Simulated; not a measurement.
# Cs2Gd2Hg2Se6, PBE: a self-consistent calculation at fixed positions

Program: an electronic-structure code (development build), plane waves with its own PAW datasets. The cell is strained, with displaced atoms. It was generated, and needn't be a real material.

## Input

Lengths are in Å, energies in eV and positions fractional. Keys for the starting density, mixing and convergence are left out.

```yaml
crystal:
  lattice:
    - [4.29561, 0.002116, 0.044276]
    - [2.143877, -7.969496, 0.024315]
    - [-0.115073, 0.003048, -11.303684]
  atoms:
    - { symbol: Cs, position: [0.742714, 0.508868, 0.752471] }
    - { symbol: Cs, position: [0.251033, 0.487081, 0.2517] }
    - { symbol: Gd, position: [0.999977, 0.00111, 0.003348] }
    - { symbol: Gd, position: [0.000316, 0.004654, 0.504358] }
    - { symbol: Hg, position: [0.443274, 0.097077, 0.750221] }
    - { symbol: Hg, position: [0.544152, 0.9017, 0.255842] }
    - { symbol: Se, position: [0.380954, 0.249652, 0.95304] }
    - { symbol: Se, position: [0.623574, 0.756627, 0.455982] }
    - { symbol: Se, position: [0.635481, 0.755507, 0.044614] }
    - { symbol: Se, position: [0.373179, 0.242178, 0.54109] }
    - { symbol: Se, position: [0.069837, 0.875106, 0.746381] }
    - { symbol: Se, position: [0.934674, 0.120627, 0.253867] }
kpoints:
  mp_grid: { grid: [4, 3, 2], shift: [0.5, 0.0, 0.5] }
magnetization:
  spin_polarized: false
scf:
  occupations: { method: fermi_dirac }
  lower_state_search: "off"
hamiltonian:
  pseudopotentials: { kind: paw }
  xc: pbe
basis:
  ecutwfc: 420
```

## Result

- Free energy: -90447.6381 eV per cell, -7537.3032 eV per atom (its zero depends on the PAW datasets)
- Energy extrapolated to zero smearing: -90446.7803 eV per cell
- Valence electrons: 190
- k-points at the start of the run: 12
- Spin: not polarised

Electrons near each atom are the smooth valence density's integral over a sphere (radii in Å: Cs 1.40, Gd 1.40, Hg 1.40, Se 1.40). The spheres may overlap, only waves up to 11 Å⁻¹ are summed, and the values aren't ionic charges.

| Atom | Electrons |
|---|---|
| Cs 1 | 6.70 |
| Cs 2 | 6.70 |
| Gd 3 | 15.73 |
| Gd 4 | 15.76 |
| Hg 5 | 18.62 |
| Hg 6 | 18.63 |
| Se 7 | 15.01 |
| Se 8 | 15.03 |
| Se 9 | 15.00 |
| Se 10 | 15.03 |
| Se 11 | 15.00 |
| Se 12 | 15.02 |

Long-wave Fourier components of the smooth valence density, as its integral over the cell times exp(-iG·r), in electrons:

| h k l | d, Å | Re | Im |
|---|---|---|---|
| 0 0 1 | 11.302 | -1.54 | 0.06 |
| 0 1 0 | 7.971 | 71.5 | -0.37 |
| 0 1 -1 | 6.515 | -17.1 | 0.31 |
| 0 1 1 | 6.512 | 13.5 | -0.12 |
| 0 0 2 | 5.651 | 2.89 | 1.04 |
| 0 1 -2 | 4.611 | -6.95 | 0.12 |
| 0 1 2 | 4.609 | -4.66 | -1.58 |
| 1 0 0 | 4.148 | -16.0 | -0.77 |
| 1 1 0 | 4.146 | -17.3 | -0.79 |
| 0 2 0 | 3.985 | -5.26 | 0.04 |
| 1 0 -1 | 3.919 | -20.2 | 1.22 |
| 1 1 -1 | 3.918 | 17.9 | 1.45 |
| 1 0 1 | 3.870 | 20.7 | 1.04 |
| 1 1 1 | 3.868 | -17.3 | 2.05 |

This state isn't known to be the ground state.
